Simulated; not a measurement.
# Cr4Co4Ba2, PBEsol: a self-consistent calculation at fixed positions

Program: an electronic-structure code (development build), plane waves with its own PAW datasets. The cell is a known structure type with other elements put in, at an estimated volume. It was generated, and needn't be a real material.

## Input

Lengths are in Å, energies in eV and positions fractional. Keys for the starting density, mixing and convergence are left out.

```yaml
crystal:
  lattice:
    - [4.21869296, 0.0, 0.0]
    - [0.0, 4.21869296, 0.0]
    - [0.0, 0.0, 10.1914262]
  atoms:
    - { symbol: Cr, position: [0.0, 0.5, 0.866] }
    - { symbol: Cr, position: [0.5, 0.0, 0.134] }
    - { symbol: Co, position: [0.0, 0.5, 0.614] }
    - { symbol: Co, position: [0.5, 0.0, 0.386] }
    - { symbol: Ba, position: [0.0, 0.5, 0.248] }
    - { symbol: Ba, position: [0.5, 0.0, 0.752] }
    - { symbol: Cr, position: [0.0, 0.0, 0.5] }
    - { symbol: Cr, position: [0.5, 0.5, 0.5] }
    - { symbol: Co, position: [0.0, 0.0, 0.0] }
    - { symbol: Co, position: [0.5, 0.5, 0.0] }
kpoints:
  mp_grid: { grid: [4, 4, 2], shift: [0.5, 0.5, 0.0] }
magnetization:
  spin_polarized: false
scf:
  occupations: { method: fermi_dirac, width: 0.0432 }
  lower_state_search: "off"
hamiltonian:
  pseudopotentials: { kind: paw }
  xc: pbesol
basis:
  ecutwfc: 420
```

## Result

- Free energy: -45485.6300 eV per cell, -4548.5630 eV per atom (its zero depends on the PAW datasets)
- Energy extrapolated to zero smearing: -45485.5732 eV per cell
- Valence electrons: 144
- k-points at the start of the run: 6
- Spin: not polarised

Electrons near each atom are the smooth valence density's integral over a sphere (radii in Å: Cr 1.40, Co 1.39, Ba 1.40). The spheres may overlap, only waves up to 11 Å⁻¹ are summed, and the values aren't ionic charges.

| Atom | Electrons |
|---|---|
| Cr 1 | 13.30 |
| Cr 2 | 13.30 |
| Co 3 | 16.85 |
| Co 4 | 16.85 |
| Ba 5 | 7.47 |
| Ba 6 | 7.47 |
| Cr 7 | 13.40 |
| Cr 8 | 13.40 |
| Co 9 | 16.54 |
| Co 10 | 16.54 |

Long-wave Fourier components of the smooth valence density, as its integral over the cell times exp(-iG·r), in electrons:

| h k l | d, Å | Re | Im |
|---|---|---|---|
| 0 0 1 | 10.191 | -0.64 | 0.00 |
| 0 0 2 | 5.096 | 42.5 | 0.00 |
| 0 1 1 | 3.898 | 0.00 | -24.4 |
| 0 1 -1 | 3.898 | 0.00 | 24.4 |
| 1 0 1 | 3.898 | 0.00 | 24.4 |
| 1 0 -1 | 3.898 | 0.00 | -24.4 |
| 0 0 3 | 3.397 | 4.43 | 0.00 |
| 0 1 2 | 3.250 | 0.00 | 6.63 |
| 0 1 -2 | 3.250 | 0.00 | -6.63 |
| 1 0 2 | 3.250 | 0.00 | -6.63 |
| 1 0 -2 | 3.250 | 0.00 | 6.63 |
| 1 1 0 | 2.983 | -6.78 | 0.00 |
| 1 -1 0 | 2.983 | -6.78 | 0.00 |
| 1 1 1 | 2.863 | 12.8 | 0.00 |

This state isn't known to be the ground state.
